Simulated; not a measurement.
# Ru2GdGe2, a composed functional: a self-consistent calculation at fixed positions

Program: an electronic-structure code (development build), plane waves with its own PAW datasets. The cell is a known structure type with other elements put in, at an estimated volume. It was generated, and needn't be a real material.

## Input

Lengths are in Å, energies in eV and positions fractional. Keys for the starting density, mixing and convergence are left out.

```yaml
crystal:
  lattice:
    - [0.0, 4.26461353, 0.0]
    - [4.26461353, 0.0, 0.0]
    - [2.13230626, 2.13230626, -5.0128964]
  atoms:
    - { symbol: Ru, position: [0.75, 0.25, 0.5] }
    - { symbol: Ru, position: [0.25, 0.75, 0.5] }
    - { symbol: Gd, position: [0.0, 0.0, 0.0] }
    - { symbol: Ge, position: [0.375, 0.375, 0.25] }
    - { symbol: Ge, position: [0.625, 0.625, 0.75] }
kpoints:
  mp_grid: { grid: [5, 5, 4], shift: [0.5, 0.5, 0.0] }
magnetization:
  spin_polarized: false
scf:
  occupations: { method: cold, width: 0.084 }
  lower_state_search: standard
hamiltonian:
  pseudopotentials: { kind: paw }
  xc: { exchange: r2scan, correlation: pbesol }
basis:
  ecutwfc: 500
```

## Result

- Free energy: -29765.9618 eV per cell, -5953.1924 eV per atom (its zero depends on the PAW datasets)
- Energy extrapolated to zero smearing: -29765.9710 eV per cell
- Valence electrons: 78
- k-points at the start of the run: 33
- Spin: not polarised

Electrons near each atom are the smooth valence density's integral over a sphere (radii in Å: Ru 1.40, Gd 1.40, Ge 1.40). The spheres may overlap, only waves up to 11 Å⁻¹ are summed, and the values aren't ionic charges.

| Atom | Electrons |
|---|---|
| Ru 1 | 15.33 |
| Ru 2 | 15.33 |
| Gd 3 | 15.79 |
| Ge 4 | 13.49 |
| Ge 5 | 13.49 |

Long-wave Fourier components of the smooth valence density, as its integral over the cell times exp(-iG·r), in electrons:

| h k l | d, Å | Re | Im |
|---|---|---|---|
| 0 0 1 | 5.013 | -12.2 | 0.00 |
| 0 1 0 | 3.924 | -2.90 | 0.00 |
| 1 0 0 | 3.924 | -2.90 | 0.00 |
| 0 1 1 | 3.924 | -2.90 | 0.00 |
| 1 0 1 | 3.924 | -2.90 | 0.00 |
| 1 1 1 | 3.015 | 10.6 | 0.00 |
| 1 -1 0 | 3.015 | 10.5 | 0.00 |
| 0 1 2 | 2.631 | 22.0 | 0.00 |
| 0 1 -1 | 2.631 | 22.0 | 0.00 |
| 1 0 2 | 2.631 | 22.0 | 0.00 |
| 1 0 -1 | 2.631 | 22.0 | 0.00 |
| 1 1 0 | 2.584 | 25.8 | 0.00 |
| 1 1 2 | 2.584 | 25.8 | 0.00 |
| 1 -1 1 | 2.584 | 25.8 | 0.00 |

This state isn't known to be the ground state.
